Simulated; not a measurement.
# La8Sn4Zn20, PBE: a self-consistent calculation at fixed positions

Program: an electronic-structure code (development build), plane waves with its own PAW datasets. The cell is a slab in vacuum. It was generated, and needn't be a real material.

## Input

Lengths are in Å, energies in eV and positions fractional. Keys for the starting density, mixing and convergence are left out.

```yaml
crystal:
  lattice:
    - [12.863888, 0.0, 0.0]
    - [0.833179, -4.520469, 0.0]
    - [0.0, 0.0, 21.963658]
  atoms:
    - { symbol: La, position: [0.489279, 0.950359, 0.152476] }
    - { symbol: La, position: [0.956781, 0.220115, 0.437818] }
    - { symbol: La, position: [0.851545, 0.262048, 0.063069] }
    - { symbol: La, position: [0.303024, 0.522015, 0.348427] }
    - { symbol: La, position: [0.170029, 0.086236, 0.109686] }
    - { symbol: La, position: [0.627932, 0.389351, 0.390603] }
    - { symbol: La, position: [0.891461, 0.2527, 0.254594] }
    - { symbol: La, position: [0.352951, 0.498368, 0.534499] }
    - { symbol: Sn, position: [0.364803, 0.523465, 0.068929] }
    - { symbol: Sn, position: [0.809667, 0.772938, 0.35468] }
    - { symbol: Sn, position: [0.975931, 0.685629, 0.144733] }
    - { symbol: Sn, position: [0.440131, 0.975433, 0.429815] }
    - { symbol: Zn, position: [0.513735, 0.407984, 0.25586] }
    - { symbol: Zn, position: [0.97295, 0.684128, 0.543194] }
    - { symbol: Zn, position: [0.672286, 0.846552, 0.038719] }
    - { symbol: Zn, position: [0.124405, 0.111005, 0.323028] }
    - { symbol: Zn, position: [0.280589, 0.040484, 0.244462] }
    - { symbol: Zn, position: [0.728734, 0.338904, 0.52959] }
    - { symbol: Zn, position: [0.670371, 0.352388, 0.175383] }
    - { symbol: Zn, position: [0.127469, 0.617661, 0.46025] }
    - { symbol: Zn, position: [0.316953, 0.525783, 0.192574] }
    - { symbol: Zn, position: [0.770319, 0.795466, 0.476009] }
    - { symbol: Zn, position: [0.766976, 0.799399, 0.159976] }
    - { symbol: Zn, position: [0.217286, 0.060926, 0.442106] }
    - { symbol: Zn, position: [0.024167, 0.684057, 0.019568] }
    - { symbol: Zn, position: [0.470294, 0.962001, 0.312344] }
    - { symbol: Zn, position: [0.57987, 0.402193, 0.055053] }
    - { symbol: Zn, position: [0.033797, 0.662381, 0.346217] }
    - { symbol: Zn, position: [0.667495, 0.866323, 0.259431] }
    - { symbol: Zn, position: [0.127335, 0.087106, 0.550079] }
    - { symbol: Zn, position: [0.127127, 0.604796, 0.237413] }
    - { symbol: Zn, position: [0.586604, 0.88492, 0.525477] }
kpoints:
  mp_grid: { grid: [2, 4, 1], shift: [0.5, 0.5, 0.0] }
magnetization:
  spin_polarized: false
scf:
  occupations: { method: fermi_dirac, width: 0.1335 }
  lower_state_search: "off"
hamiltonian:
  pseudopotentials: { kind: paw }
  xc: pbe
basis:
  ecutwfc: 420
```

## Result

- Free energy: -140485.0890 eV per cell, -4390.1590 eV per atom (its zero depends on the PAW datasets)
- Energy extrapolated to zero smearing: -140484.4028 eV per cell
- Valence electrons: 384
- k-points at the start of the run: 4
- Spin: not polarised

Electrons near each atom are the smooth valence density's integral over a sphere (radii in Å: La 1.40, Sn 1.40, Zn 1.40). The spheres may overlap, only waves up to 11 Å⁻¹ are summed, and the values aren't ionic charges.

| Atom | Electrons |
|---|---|
| La 1 | 8.18 |
| La 2 | 8.21 |
| La 3 | 8.16 |
| La 4 | 8.20 |
| La 5 | 8.12 |
| La 6 | 8.15 |
| La 7 | 8.14 |
| La 8 | 8.11 |
| Sn 9 | 12.24 |
| Sn 10 | 12.37 |
| Sn 11 | 12.37 |
| Sn 12 | 12.37 |
| Zn 13 | 11.23 |
| Zn 14 | 10.95 |
| Zn 15 | 11.08 |
| Zn 16 | 11.25 |
| Zn 17 | 11.26 |
| Zn 18 | 11.00 |
| Zn 19 | 11.23 |
| Zn 20 | 11.29 |
| Zn 21 | 11.31 |
| Zn 22 | 11.27 |
| Zn 23 | 11.32 |
| Zn 24 | 11.29 |
| Zn 25 | 10.98 |
| Zn 26 | 11.29 |
| Zn 27 | 11.14 |
| Zn 28 | 11.29 |
| Zn 29 | 11.18 |
| Zn 30 | 10.99 |
| Zn 31 | 11.15 |
| Zn 32 | 11.03 |

Long-wave Fourier components of the smooth valence density, as its integral over the cell times exp(-iG·r), in electrons:

| h k l | d, Å | Re | Im |
|---|---|---|---|
| 0 0 1 | 21.964 | -57.3 | -199 |
| 1 0 0 | 12.651 | 2.36 | 3.63 |
| 0 0 2 | 10.982 | 36.4 | -22.7 |
| 1 0 1 | 10.962 | -19.0 | 24.5 |
| 1 0 -1 | 10.962 | -10.2 | 5.46 |
| 1 0 2 | 8.293 | 30.6 | 22.3 |
| 1 0 -2 | 8.293 | -1.39 | 7.50 |
| 0 0 3 | 7.321 | -39.5 | -19.2 |
| 1 0 3 | 6.337 | 8.05 | -8.04 |
| 1 0 -3 | 6.337 | -5.43 | -3.63 |
| 2 0 0 | 6.325 | -3.88 | -30.3 |
| 2 0 1 | 6.078 | -0.21 | 16.9 |
| 2 0 -1 | 6.078 | 13.3 | 4.94 |
| 0 0 4 | 5.491 | 41.2 | -36.6 |

This state isn't known to be the ground state.
